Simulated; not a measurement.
# Co6Ho2H6, a composed functional: a self-consistent calculation at fixed positions

Program: an electronic-structure code (development build), plane waves with its own PAW datasets. The cell is a known structure type with other elements put in, at an estimated volume. It was generated, and needn't be a real material.

## Input

Lengths are in Å, energies in eV and positions fractional. Keys for the starting density, mixing and convergence are left out.

```yaml
crystal:
  lattice:
    - [6.578774, 0.0, 0.0]
    - [-3.289387, 5.69739, 0.0]
    - [0.0, 0.0, 3.730352]
  atoms:
    - { symbol: Co, position: [0.3951, 0.3112, 0.25] }
    - { symbol: Co, position: [0.0839, 0.3951, 0.75] }
    - { symbol: Co, position: [0.6888, 0.0839, 0.25] }
    - { symbol: Co, position: [0.6049, 0.6888, 0.75] }
    - { symbol: Co, position: [0.9161, 0.6049, 0.25] }
    - { symbol: Co, position: [0.3112, 0.9161, 0.75] }
    - { symbol: Ho, position: [0.33333, 0.66667, 0.25] }
    - { symbol: Ho, position: [0.66666, 0.33333, 0.75] }
    - { symbol: H, position: [0.277054, 0.135931, 0.25] }
    - { symbol: H, position: [0.141123, 0.277054, 0.75] }
    - { symbol: H, position: [0.864069, 0.141123, 0.25] }
    - { symbol: H, position: [0.722946, 0.864069, 0.75] }
    - { symbol: H, position: [0.858877, 0.722946, 0.25] }
    - { symbol: H, position: [0.135931, 0.858877, 0.75] }
kpoints:
  mp_grid: { grid: [3, 3, 5], shift: [0.0, 0.0, 0.5] }
magnetization:
  spin_polarized: false
scf:
  occupations: { method: fermi_dirac }
  lower_state_search: "off"
hamiltonian:
  pseudopotentials: { kind: paw }
  xc: { exchange: { rpw86: 0.84, slater: 0.16 }, correlation: vwn5 }
basis:
  ecutwfc: 420
```

## Result

- Free energy: -53854.3104 eV per cell, -3846.7365 eV per atom (its zero depends on the PAW datasets)
- Energy extrapolated to zero smearing: -53853.6306 eV per cell
- Valence electrons: 150
- k-points at the start of the run: 9
- Spin: not polarised

Electrons near each atom are the smooth valence density's integral over a sphere (radii in Å: Co 1.39, Ho 1.40, H 0.66). The spheres may overlap, only waves up to 11 Å⁻¹ are summed, and the values aren't ionic charges.

| Atom | Electrons |
|---|---|
| Co 1 | 17.27 |
| Co 2 | 17.27 |
| Co 3 | 17.27 |
| Co 4 | 17.27 |
| Co 5 | 17.27 |
| Co 6 | 17.27 |
| Ho 7 | 19.64 |
| Ho 8 | 19.64 |
| H 9 | 1.56 |
| H 10 | 1.56 |
| H 11 | 1.56 |
| H 12 | 1.56 |
| H 13 | 1.56 |
| H 14 | 1.56 |

Long-wave Fourier components of the smooth valence density, as its integral over the cell times exp(-iG·r), in electrons:

| h k l | d, Å | Re | Im |
|---|---|---|---|
| 0 1 0 | 5.697 | -25.4 | 0.00 |
| 1 0 0 | 5.697 | -25.4 | 0.00 |
| 1 -1 0 | 5.697 | -25.4 | 0.00 |
| 1 1 0 | 3.289 | -1.69 | 0.00 |
| 1 -2 0 | 3.289 | -1.69 | 0.00 |
| 2 -1 0 | 3.289 | -1.69 | 0.00 |
| 0 1 1 | 3.121 | 2.19 | 0.00 |
| 0 1 -1 | 3.121 | -2.19 | 0.00 |
| 1 0 1 | 3.121 | -2.19 | 0.00 |
| 1 0 -1 | 3.121 | 2.19 | 0.00 |
| 1 -1 1 | 3.121 | 2.19 | 0.00 |
| 1 -1 -1 | 3.121 | -2.19 | 0.00 |
| 0 2 0 | 2.849 | -14.3 | 0.00 |
| 2 0 0 | 2.849 | -14.3 | 0.00 |

This state isn't known to be the ground state.
